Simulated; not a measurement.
# Bi2Ba2S8B2, PBE: a self-consistent calculation at fixed positions

Program: an electronic-structure code (development build), plane waves with its own PAW datasets. The cell matches entry 4316058 of the Crystallography Open Database, at 1.043 times its volume per atom.

## Input

Lengths are in Å, energies in eV and positions fractional. Keys for the starting density, mixing and convergence are left out.

```yaml
crystal:
  lattice:
    - [0.0, 6.333289, 0.0]
    - [7.599602, -3.166645, 0.0]
    - [1.541813, 0.0, -7.508441]
  atoms:
    - { symbol: Bi, position: [0.4535, 0.907, 0.2573] }
    - { symbol: Bi, position: [0.5465, 0.093, 0.7427] }
    - { symbol: Ba, position: [0.81908, 0.63816, 0.69226] }
    - { symbol: Ba, position: [0.18092, 0.36184, 0.30774] }
    - { symbol: S, position: [0.3411, 0.6822, 0.5497] }
    - { symbol: S, position: [0.6589, 0.3178, 0.4503] }
    - { symbol: S, position: [0.9657, 0.9314, 0.3195] }
    - { symbol: S, position: [0.0343, 0.0686, 0.6805] }
    - { symbol: S, position: [0.61098, 0.71916, 0.0688] }
    - { symbol: S, position: [0.89182, 0.28084, 0.9312] }
    - { symbol: S, position: [0.38902, 0.28084, 0.9312] }
    - { symbol: S, position: [0.10818, 0.71916, 0.0688] }
    - { symbol: B, position: [0.8969, 0.7938, 0.1556] }
    - { symbol: B, position: [0.1031, 0.2062, 0.8444] }
kpoints:
  mp_grid: { grid: [3, 3, 3], shift: [0.0, 0.0, 0.0] }
magnetization:
  spin_polarized: false
scf:
  occupations: { method: fermi_dirac }
  lower_state_search: "off"
hamiltonian:
  pseudopotentials: { kind: paw }
  xc: pbe
basis:
  ecutwfc: 420
```

## Result

- Free energy: -44233.7979 eV per cell, -3159.5570 eV per atom (its zero depends on the PAW datasets)
- Energy extrapolated to zero smearing: -44233.7979 eV per cell
- Valence electrons: 104
- k-points at the start of the run: 10
- Spin: not polarised

Electrons near each atom are the smooth valence density's integral over a sphere (radii in Å: Bi 1.40, Ba 1.40, S 1.32, B 1.15). The spheres may overlap, only waves up to 11 Å⁻¹ are summed, and the values aren't ionic charges.

| Atom | Electrons |
|---|---|
| Bi 1 | 12.65 |
| Bi 2 | 12.65 |
| Ba 3 | 7.31 |
| Ba 4 | 7.31 |
| S 5 | 5.26 |
| S 6 | 5.26 |
| S 7 | 5.50 |
| S 8 | 5.50 |
| S 9 | 5.46 |
| S 10 | 5.46 |
| S 11 | 5.46 |
| S 12 | 5.46 |
| B 13 | 3.28 |
| B 14 | 3.28 |

Long-wave Fourier components of the smooth valence density, as the integral over the cell of the density times exp(-iG·r), in electrons:

| h k l | d, Å | Re | Im |
|---|---|---|---|
| 0 0 1 | 7.508 | 0.50 | 0.00 |
| 0 1 0 | 7.444 | 14.1 | 0.00 |
| 0 1 1 | 5.915 | 15.9 | 0.00 |
| 1 0 0 | 5.828 | -9.27 | 0.00 |
| 1 -1 0 | 5.828 | -9.27 | 0.00 |
| 0 1 -1 | 4.824 | -15.2 | 0.00 |
| 1 0 1 | 4.790 | -8.60 | 0.00 |
| 1 -1 -1 | 4.790 | -8.60 | 0.00 |
| 1 0 -1 | 4.438 | 12.0 | 0.00 |
| 1 -1 1 | 4.438 | 12.0 | 0.00 |
| 1 1 0 | 3.906 | -10.2 | 0.00 |
| 1 -2 0 | 3.906 | -10.2 | 0.00 |
| 0 0 2 | 3.754 | -16.9 | 0.00 |
| 0 2 0 | 3.722 | -10.3 | 0.00 |

This state isn't known to be the ground state.
